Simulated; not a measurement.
# La2O2Br2C2B4Li4, r2SCAN: a self-consistent calculation at fixed positions

Program: an electronic-structure code (development build), plane waves with its own PAW datasets. The cell is a stack of two films. It was generated, and needn't be a real material.

## Input

Lengths are in Å, energies in eV and positions fractional. Keys for the starting density, mixing and convergence are left out.

```yaml
crystal:
  lattice:
    - [4.251321, -0.004943, 0.109242]
    - [-0.004943, 4.159923, 0.010347]
    - [0.400521, 0.037935, 15.377589]
  atoms:
    - { symbol: La, position: [0.675679, 0.850714, 0.317905] }
    - { symbol: La, position: [0.240512, 0.390962, 0.171962] }
    - { symbol: O, position: [0.758421, 0.398657, 0.25168] }
    - { symbol: O, position: [0.245724, 0.928143, 0.238024] }
    - { symbol: Br, position: [0.777534, 0.900215, 0.077978] }
    - { symbol: Br, position: [0.249277, 0.379209, 0.422231] }
    - { symbol: C, position: [0.978813, 0.453475, 0.762988] }
    - { symbol: C, position: [0.451266, 0.989427, 0.578494] }
    - { symbol: B, position: [0.181034, 0.478053, 0.705668] }
    - { symbol: B, position: [0.426561, 0.722871, 0.653885] }
    - { symbol: B, position: [0.663166, 0.433408, 0.70896] }
    - { symbol: B, position: [0.396297, 0.202071, 0.665061] }
    - { symbol: Li, position: [0.923345, 0.979259, 0.916279] }
    - { symbol: Li, position: [0.41805, 0.454995, 0.915068] }
    - { symbol: Li, position: [0.442991, 0.963384, 0.758781] }
    - { symbol: Li, position: [0.91967, 0.403403, 0.571507] }
kpoints:
  mp_grid: { grid: [4, 4, 2], shift: [0.0, 0.0, 0.0] }
magnetization:
  spin_polarized: false
scf:
  occupations: { method: cold, width: 0.0905 }
  lower_state_search: "off"
hamiltonian:
  pseudopotentials: { kind: paw }
  xc: r2scan
basis:
  ecutwfc: 500
```

## Result

- Free energy: -21206.9162 eV per cell, -1325.4323 eV per atom (its zero depends on the PAW datasets)
- Energy extrapolated to zero smearing: -21206.9131 eV per cell
- Valence electrons: 80
- k-points at the start of the run: 20
- Spin: not polarised

Electrons near each atom are the smooth valence density's integral over a sphere (radii in Å: La 1.40, O 0.95, Br 1.40, C 1.06, B 1.15, Li 1.40). The spheres may overlap, only waves up to 11 Å⁻¹ are summed, and the values aren't ionic charges.

| Atom | Electrons |
|---|---|
| La 1 | 8.30 |
| La 2 | 8.29 |
| O 3 | 5.77 |
| O 4 | 5.78 |
| Br 5 | 6.16 |
| Br 6 | 6.15 |
| C 7 | 4.26 |
| C 8 | 3.72 |
| B 9 | 4.45 |
| B 10 | 3.41 |
| B 11 | 3.27 |
| B 12 | 3.62 |
| Li 13 | 2.47 |
| Li 14 | 2.37 |
| Li 15 | 3.44 |
| Li 16 | 2.56 |

Long-wave Fourier components of the smooth valence density, as its integral over the cell times exp(-iG·r), in electrons:

| h k l | d, Å | Re | Im |
|---|---|---|---|
| 0 0 1 | 15.362 | -4.33 | -13.5 |
| 0 0 2 | 7.681 | -22.7 | -8.70 |
| 0 0 3 | 5.121 | 4.36 | 5.75 |
| 1 0 0 | 4.247 | -4.94 | -3.47 |
| 0 1 0 | 4.160 | -3.16 | -3.02 |
| 1 0 1 | 4.149 | 6.85 | 2.05 |
| 1 0 -1 | 4.040 | 3.11 | 4.33 |
| 0 1 1 | 4.020 | 4.50 | -1.19 |
| 0 1 -1 | 4.010 | 0.45 | 5.31 |
| 0 0 4 | 3.841 | 4.64 | 4.54 |
| 1 0 2 | 3.801 | -2.64 | 2.38 |
| 0 1 2 | 3.666 | 2.02 | 0.69 |
| 0 1 -2 | 3.650 | 6.34 | -0.05 |
| 1 0 -2 | 3.638 | 5.40 | -0.37 |

This state isn't known to be the ground state.
